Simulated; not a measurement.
# DyPt3, a composed functional: a self-consistent calculation at fixed positions

Program: an electronic-structure code (development build), plane waves with its own PAW datasets. The cell is a known structure type with other elements put in, at an estimated volume. It was generated, and needn't be a real material.

## Input

Lengths are in Å, energies in eV and positions fractional. Keys for the starting density, mixing and convergence are left out.

```yaml
crystal:
  lattice:
    - [4.135187, 0.0, 0.0]
    - [0.0, 4.135187, 0.0]
    - [0.0, 0.0, 4.135187]
  atoms:
    - { symbol: Dy, position: [0.0, 0.0, 0.0] }
    - { symbol: Pt, position: [0.0, 0.5, 0.5] }
    - { symbol: Pt, position: [0.5, 0.0, 0.5] }
    - { symbol: Pt, position: [0.5, 0.5, 0.0] }
kpoints:
  mp_grid: { grid: [4, 4, 4], shift: [0.0, 0.0, 0.0] }
magnetization:
  spin_polarized: false
scf:
  occupations: { method: cold, width: 0.0203 }
  lower_state_search: "off"
hamiltonian:
  pseudopotentials: { kind: paw }
  xc:
    exchange: { pbe: { weight: 1.0, kappa: 0.9, mu: 0.2569 } }
    correlation: lyp
basis:
  ecutwfc: 420
```

## Result

- Free energy: -48355.0440 eV per cell, -12088.7610 eV per atom (its zero depends on the PAW datasets)
- Energy extrapolated to zero smearing: -48355.0442 eV per cell
- Valence electrons: 74
- k-points at the start of the run: 10
- Spin: not polarised

Electrons near each atom are the smooth valence density's integral over a sphere (radii in Å: Dy 1.40, Pt 1.40). The spheres may overlap, only waves up to 11 Å⁻¹ are summed, and the values aren't ionic charges.

| Atom | Electrons |
|---|---|
| Dy 1 | 18.11 |
| Pt 2 | 17.00 |
| Pt 3 | 17.00 |
| Pt 4 | 17.00 |

Long-wave Fourier components of the smooth valence density, as its integral over the cell times exp(-iG·r), in electrons:

| h k l | d, Å | Re | Im |
|---|---|---|---|
| 0 0 1 | 4.135 | 1.62 | 0.00 |
| 0 1 0 | 4.135 | 1.62 | 0.00 |
| 1 0 0 | 4.135 | 1.62 | 0.00 |
| 0 1 1 | 2.924 | 1.79 | 0.00 |
| 0 1 -1 | 2.924 | 1.79 | 0.00 |
| 1 0 1 | 2.924 | 1.79 | 0.00 |
| 1 0 -1 | 2.924 | 1.79 | 0.00 |
| 1 1 0 | 2.924 | 1.79 | 0.00 |
| 1 -1 0 | 2.924 | 1.79 | 0.00 |
| 1 1 1 | 2.388 | 35.6 | 0.00 |
| 1 1 -1 | 2.388 | 35.6 | 0.00 |
| 1 -1 1 | 2.388 | 35.6 | 0.00 |
| 1 -1 -1 | 2.388 | 35.6 | 0.00 |
| 0 0 2 | 2.068 | 29.3 | 0.00 |

A later search on this cell and these settings reached a state 29 meV per atom lower, so the state above isn't the ground state.
